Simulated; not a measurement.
# TiF4, r2SCAN: a self-consistent calculation at fixed positions

Program: an electronic-structure code (development build), plane waves with its own PAW datasets. The system is an isolated atom, molecule or cluster in a periodic box.

## Input

Lengths are in Å, energies in eV and positions fractional. Keys for the starting density, mixing and convergence are left out.

```yaml
crystal:
  lattice:
    - [15.422146, 0.0, 0.0]
    - [0.0, 15.422146, 0.0]
    - [0.0, 0.0, 15.422146]
  atoms:
    - { symbol: Ti, position: [0.5, 0.5, 0.5] }
    - { symbol: F, position: [0.640556229, 0.5, 0.5] }
    - { symbol: F, position: [0.5, 0.640556229, 0.5] }
    - { symbol: F, position: [0.359443771, 0.5, 0.5] }
    - { symbol: F, position: [0.5, 0.359443771, 0.5] }
kpoints:
  mp_grid: { grid: [1, 1, 1], shift: [0.0, 0.0, 0.0] }
magnetization:
  spin_polarized: false
scf:
  occupations: { method: fermi_dirac, width: 0.0326 }
  lower_state_search: "off"
hamiltonian:
  pseudopotentials: { kind: paw }
  xc: r2scan
basis:
  ecutwfc: 500
```

## Result

- Free energy: -5741.6831 eV per cell, -1148.3366 eV per atom (its zero depends on the PAW datasets)
- Energy extrapolated to zero smearing: -5741.6831 eV per cell
- Valence electrons: 40
- k-points at the start of the run: 1
- Spin: not polarised

Electrons near each atom are the smooth valence density's integral over a sphere (radii in Å: Ti 1.40, F 0.96). The spheres may overlap, only waves up to 11 Å⁻¹ are summed, and the values aren't ionic charges.

| Atom | Electrons |
|---|---|
| Ti 1 | 10.13 |
| F 2 | 6.56 |
| F 3 | 6.56 |
| F 4 | 6.56 |
| F 5 | 6.56 |

Long-wave Fourier components of the smooth valence density, as its integral over the cell times exp(-iG·r), in electrons:

| h k l | d, Å | Re | Im |
|---|---|---|---|
| 0 0 1 | 15.422 | -39.5 | 0.00 |
| 0 1 0 | 15.422 | -34.1 | 0.00 |
| 1 0 0 | 15.422 | -34.1 | 0.00 |
| 0 1 1 | 10.905 | 33.7 | 0.00 |
| 0 1 -1 | 10.905 | 33.7 | 0.00 |
| 1 0 1 | 10.905 | 33.7 | 0.00 |
| 1 0 -1 | 10.905 | 33.7 | 0.00 |
| 1 1 0 | 10.905 | 28.4 | 0.00 |
| 1 -1 0 | 10.905 | 28.4 | 0.00 |
| 1 1 1 | 8.904 | -28.1 | 0.00 |
| 1 1 -1 | 8.904 | -28.1 | 0.00 |
| 1 -1 1 | 8.904 | -28.1 | 0.00 |
| 1 -1 -1 | 8.904 | -28.1 | 0.00 |
| 0 0 2 | 7.711 | 38.0 | 0.00 |

This state isn't known to be the ground state.
